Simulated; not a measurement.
# NaCrS2, a composed functional: a self-consistent calculation at fixed positions

Program: an electronic-structure code (development build), plane waves with its own PAW datasets. The cell is strained, with displaced atoms. It was generated, and needn't be a real material.

## Input

Lengths are in Å, energies in eV and positions fractional. Keys for the starting density, mixing and convergence are left out.

```yaml
crystal:
  lattice:
    - [1.905466, 3.136755, -0.006204]
    - [-1.773943, 3.06082, -0.002208]
    - [-0.051147, -2.074733, 6.58117]
  atoms:
    - { symbol: Na, position: [0.501488, 0.501441, 0.482621] }
    - { symbol: Cr, position: [0.035252, 0.055906, 0.037064], spin: 3.0 }
    - { symbol: S, position: [0.187705, 0.316575, 0.780525] }
    - { symbol: S, position: [0.691507, 0.742989, 0.202668] }
kpoints:
  mp_grid: { grid: [6, 6, 3], shift: [0, 0, 0] }
magnetization:
  spin_polarized: true
scf:
  occupations: { method: fermi_dirac }
hamiltonian:
  pseudopotentials: { kind: paw }
  xc:
    exchange: pbe
    correlation: pbe
    exx: [{ coeff: 0.254, omega: 0.898 }, { coeff: 0.094 }]
basis:
  ecutwfc: 420
```

## Result

- Free energy: -6672.0452 eV per cell, -1668.0113 eV per atom (its zero depends on the PAW datasets)
- Energy extrapolated to zero smearing: -6672.0449 eV per cell
- Valence electrons: 35
- k-points at the start of the run: 56
- Spin: collinear
- Total spin moment of the cell: about 3.0 μB

Electrons near each atom are the smooth valence density's integral over a sphere (radii in Å: Na 1.40, Cr 1.40, S 1.32). The spheres may overlap, only waves up to 11 Å⁻¹ are summed, and the values aren't ionic charges. The spin moments are the program's own, from other spheres that don't overlap.

| Atom | Electrons | Spin moment, μB |
|---|---|---|
| Na 1 | 8.33 | 0.00 |
| Cr 2 | 13.23 | 2.76 |
| S 3 | 5.28 | -0.13 |
| S 4 | 5.57 | -0.06 |

Long-wave Fourier components of the smooth valence density, as the integral over the cell of the density times exp(-iG·r), in electrons:

| h k l | d, Å | Re | Im |
|---|---|---|---|
| 0 0 1 | 6.578 | 6.57 | -3.58 |
| 0 0 2 | 3.289 | 10.0 | -3.49 |
| 1 0 0 | 3.178 | 2.62 | -1.97 |
| 0 1 0 | 3.068 | 0.89 | -2.91 |
| 1 0 -1 | 3.065 | 11.0 | -2.46 |
| 1 1 -1 | 3.061 | 2.07 | -2.33 |
| 0 1 -1 | 2.962 | 10.7 | -0.63 |
| 1 1 0 | 2.952 | 9.36 | -6.15 |
| 1 0 1 | 2.693 | 17.9 | -1.48 |
| 0 1 1 | 2.629 | 16.9 | -4.53 |
| 1 1 -2 | 2.626 | 18.4 | -2.05 |
| 1 0 -2 | 2.500 | 0.32 | 2.82 |
| 0 1 -2 | 2.440 | 1.24 | 2.51 |
| 1 1 1 | 2.433 | -1.99 | -6.70 |

This state isn't known to be the ground state. A hybrid can settle in a wrong state on a partly filled d or f shell, so these values are doubtful.
